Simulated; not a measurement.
# Ni4S8Zn2Si2, PBE: a self-consistent calculation at fixed positions

Program: an electronic-structure code (development build), plane waves with its own PAW datasets. The cell is a crystal's, with a point defect. It was generated, and needn't be a real material.

## Input

Lengths are in Å, energies in eV and positions fractional. Keys for the starting density, mixing and convergence are left out.

```yaml
crystal:
  lattice:
    - [7.333714, 0.230948, -0.032452]
    - [0.198738, 6.489697, -0.079995]
    - [-0.026788, -0.076736, 6.130564]
  atoms:
    - { symbol: Ni, position: [0.249048, 0.193126, 0.33509] }
    - { symbol: Ni, position: [0.263791, 0.833727, 0.836233] }
    - { symbol: Ni, position: [0.750957, 0.172514, 0.349384] }
    - { symbol: Ni, position: [0.7333, 0.810085, 0.81067] }
    - { symbol: S, position: [0.990348, 0.376483, 0.831391] }
    - { symbol: Zn, position: [0.499643, 0.652389, 0.342548] }
    - { symbol: Si, position: [0.011191, 0.654192, 0.33265] }
    - { symbol: Si, position: [0.515215, 0.308634, 0.862675] }
    - { symbol: S, position: [0.994682, 0.352802, 0.47267] }
    - { symbol: S, position: [0.480628, 0.654016, 0.969072] }
    - { symbol: S, position: [0.008656, 0.679446, 0.984055] }
    - { symbol: S, position: [0.508725, 0.313304, 0.472118] }
    - { symbol: Zn, position: [0.255404, 0.159144, 0.973713] }
    - { symbol: S, position: [0.239914, 0.847733, 0.475803] }
    - { symbol: S, position: [0.75002, 0.176505, 0.933017] }
    - { symbol: S, position: [0.764767, 0.832305, 0.479689] }
kpoints:
  mp_grid: { grid: [3, 3, 3], shift: [0.0, 0.5, 0.5] }
magnetization:
  spin_polarized: false
scf:
  occupations: { method: fermi_dirac }
  lower_state_search: "off"
hamiltonian:
  pseudopotentials: { kind: paw }
  xc: pbe
basis:
  ecutwfc: 420
```

## Result

- Free energy: -38485.2206 eV per cell, -2405.3263 eV per atom (its zero depends on the PAW datasets)
- Energy extrapolated to zero smearing: -38485.0421 eV per cell
- Valence electrons: 152
- k-points at the start of the run: 14
- Spin: not polarised

Electrons near each atom are the smooth valence density's integral over a sphere (radii in Å: Ni 1.38, S 1.32, Zn 1.40, Si 1.40). The spheres may overlap, only waves up to 11 Å⁻¹ are summed, and the values aren't ionic charges.

| Atom | Electrons |
|---|---|
| Ni 1 | 17.73 |
| Ni 2 | 17.93 |
| Ni 3 | 17.73 |
| Ni 4 | 17.72 |
| S 5 | 5.44 |
| Zn 6 | 11.39 |
| Si 7 | 3.72 |
| Si 8 | 3.86 |
| S 9 | 5.57 |
| S 10 | 5.58 |
| S 11 | 5.54 |
| S 12 | 5.57 |
| Zn 13 | 11.57 |
| S 14 | 5.43 |
| S 15 | 5.62 |
| S 16 | 5.60 |

Long-wave Fourier components of the smooth valence density, as its integral over the cell times exp(-iG·r), in electrons:

| h k l | d, Å | Re | Im |
|---|---|---|---|
| 1 0 0 | 7.323 | -8.69 | -6.07 |
| 0 1 0 | 6.479 | 19.5 | -0.54 |
| 0 0 1 | 6.129 | -1.07 | -1.06 |
| 1 1 0 | 5.009 | -4.32 | -12.5 |
| 1 0 -1 | 4.718 | 5.05 | -15.4 |
| 1 -1 0 | 4.710 | 6.36 | 4.18 |
| 1 0 1 | 4.683 | 0.14 | -5.44 |
| 0 1 -1 | 4.508 | 38.8 | 10.1 |
| 0 1 1 | 4.399 | -31.5 | 20.6 |
| 1 1 -1 | 3.925 | -7.62 | 2.32 |
| 1 1 1 | 3.833 | -5.70 | -10.8 |
| 1 -1 1 | 3.758 | 4.81 | -14.2 |
| 1 -1 -1 | 3.712 | -4.31 | -2.33 |
| 2 0 0 | 3.662 | -49.0 | 0.54 |

This state isn't known to be the ground state.
